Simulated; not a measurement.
# Cs2Hf2Ru2Se6, a composed functional: a self-consistent calculation at fixed positions

Program: an electronic-structure code (development build), plane waves with its own PAW datasets. The cell is a known structure type with other elements put in, at an estimated volume. It was generated, and needn't be a real material.

## Input

Lengths are in Å, energies in eV and positions fractional. Keys for the starting density, mixing and convergence are left out.

```yaml
crystal:
  lattice:
    - [4.116328, 0.0, 0.0]
    - [2.058164, -7.63994, 0.0]
    - [0.0, 0.0, -10.580104]
  atoms:
    - { symbol: Cs, position: [0.74485, 0.5103, 0.75] }
    - { symbol: Cs, position: [0.25515, 0.4897, 0.25] }
    - { symbol: Hf, position: [0.0, 0.0, 0.0] }
    - { symbol: Hf, position: [0.0, 0.0, 0.5] }
    - { symbol: Ru, position: [0.45835, 0.0833, 0.75] }
    - { symbol: Ru, position: [0.54165, 0.9167, 0.25] }
    - { symbol: Se, position: [0.06044, 0.87912, 0.75] }
    - { symbol: Se, position: [0.93956, 0.12088, 0.25] }
    - { symbol: Se, position: [0.37864, 0.24272, 0.96002] }
    - { symbol: Se, position: [0.62136, 0.75728, 0.46002] }
    - { symbol: Se, position: [0.62136, 0.75728, 0.03998] }
    - { symbol: Se, position: [0.37864, 0.24272, 0.53998] }
kpoints:
  mp_grid: { grid: [5, 3, 2], shift: [0.0, 0.5, 0.0] }
magnetization:
  spin_polarized: false
scf:
  occupations: { method: fermi_dirac, width: 0.0321 }
  lower_state_search: "off"
hamiltonian:
  pseudopotentials: { kind: paw }
  xc:
    exchange: { pbe: { weight: 1.0, kappa: 1.104, mu: 0.1539 } }
    correlation: pbe
basis:
  ecutwfc: 420
```

## Result

- Free energy: -86774.4885 eV per cell, -7231.2074 eV per atom (its zero depends on the PAW datasets)
- Energy extrapolated to zero smearing: -86774.4742 eV per cell
- Valence electrons: 198
- k-points at the start of the run: 16
- Spin: not polarised

Electrons near each atom are the smooth valence density's integral over a sphere (radii in Å: Cs 1.40, Hf 1.40, Ru 1.40, Se 1.40). The spheres may overlap, only waves up to 11 Å⁻¹ are summed, and the values aren't ionic charges.

| Atom | Electrons |
|---|---|
| Cs 1 | 6.71 |
| Cs 2 | 6.71 |
| Hf 3 | 23.71 |
| Hf 4 | 23.71 |
| Ru 5 | 14.97 |
| Ru 6 | 14.97 |
| Se 7 | 15.07 |
| Se 8 | 15.07 |
| Se 9 | 15.06 |
| Se 10 | 15.06 |
| Se 11 | 15.06 |
| Se 12 | 15.06 |

Long-wave Fourier components of the smooth valence density, as its integral over the cell times exp(-iG·r), in electrons:

| h k l | d, Å | Re | Im |
|---|---|---|---|
| 0 1 0 | 7.640 | 83.2 | 0.00 |
| 0 1 1 | 6.194 | 7.70 | 0.00 |
| 0 1 -1 | 6.194 | -7.70 | 0.00 |
| 0 0 2 | 5.290 | 26.7 | 0.00 |
| 0 1 2 | 4.349 | 13.5 | 0.00 |
| 0 1 -2 | 4.349 | 13.5 | 0.00 |
| 1 0 0 | 3.975 | 3.86 | 0.00 |
| 1 1 0 | 3.975 | 3.86 | 0.00 |
| 0 2 0 | 3.820 | 11.4 | 0.00 |
| 1 0 1 | 3.721 | 14.9 | 0.00 |
| 1 0 -1 | 3.721 | -14.9 | 0.00 |
| 1 1 1 | 3.721 | -14.9 | 0.00 |
| 1 1 -1 | 3.721 | 14.9 | 0.00 |
| 0 2 1 | 3.593 | -2.81 | 0.00 |

This state isn't known to be the ground state.
